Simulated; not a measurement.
# F2Ba2O2Au, PBE: a self-consistent calculation at fixed positions

Program: an electronic-structure code (development build), plane waves with its own PAW datasets. The cell is a known structure type with other elements put in, at an estimated volume. It was generated, and needn't be a real material.

## Input

Lengths are in Å, energies in eV and positions fractional. Keys for the starting density, mixing and convergence are left out.

```yaml
crystal:
  lattice:
    - [0.0, 4.232132, 0.0]
    - [4.232132, 0.0, 0.0]
    - [2.116066, 2.116066, -7.179586]
  atoms:
    - { symbol: F, position: [0.75, 0.25, 0.5] }
    - { symbol: F, position: [0.25, 0.75, 0.5] }
    - { symbol: Ba, position: [0.3652, 0.3652, 0.2696] }
    - { symbol: Ba, position: [0.6348, 0.6348, 0.7304] }
    - { symbol: O, position: [0.5, 0.0, 0.0] }
    - { symbol: O, position: [0.0, 0.5, 0.0] }
    - { symbol: Au, position: [0.0, 0.0, 0.0] }
kpoints:
  mp_grid: { grid: [5, 5, 3], shift: [0.0, 0.0, 0.5] }
magnetization:
  spin_polarized: false
scf:
  occupations: { method: fermi_dirac }
  lower_state_search: "off"
hamiltonian:
  pseudopotentials: { kind: paw }
  xc: pbe
basis:
  ecutwfc: 420
```

## Result

- Free energy: -27806.5920 eV per cell, -3972.3703 eV per atom (its zero depends on the PAW datasets)
- Energy extrapolated to zero smearing: -27806.5845 eV per cell
- Valence electrons: 65
- k-points at the start of the run: 24
- Spin: not polarised

Electrons near each atom are the smooth valence density's integral over a sphere (radii in Å: F 0.96, Ba 1.40, O 0.95, Au 1.40). The spheres may overlap, only waves up to 11 Å⁻¹ are summed, and the values aren't ionic charges.

| Atom | Electrons |
|---|---|
| F 1 | 6.70 |
| F 2 | 6.70 |
| Ba 3 | 7.38 |
| Ba 4 | 7.38 |
| O 5 | 5.61 |
| O 6 | 5.61 |
| Au 7 | 17.97 |

Long-wave Fourier components of the smooth valence density, as its integral over the cell times exp(-iG·r), in electrons:

| h k l | d, Å | Re | Im |
|---|---|---|---|
| 0 0 1 | 7.180 | 13.3 | 0.00 |
| 0 1 0 | 4.059 | 7.18 | 0.00 |
| 0 1 1 | 4.059 | 7.18 | 0.00 |
| 1 0 0 | 4.059 | 7.18 | 0.00 |
| 1 0 1 | 4.059 | 7.18 | 0.00 |
| 0 0 2 | 3.590 | 26.4 | 0.00 |
| 0 1 2 | 3.171 | 18.5 | 0.00 |
| 0 1 -1 | 3.171 | 18.5 | 0.00 |
| 1 0 2 | 3.171 | 18.5 | 0.00 |
| 1 0 -1 | 3.171 | 18.5 | 0.00 |
| 1 1 1 | 2.993 | -1.56 | 0.00 |
| 1 -1 0 | 2.993 | -1.56 | 0.00 |
| 1 1 0 | 2.762 | 12.2 | 0.00 |
| 1 1 2 | 2.762 | 12.2 | 0.00 |

This state isn't known to be the ground state.
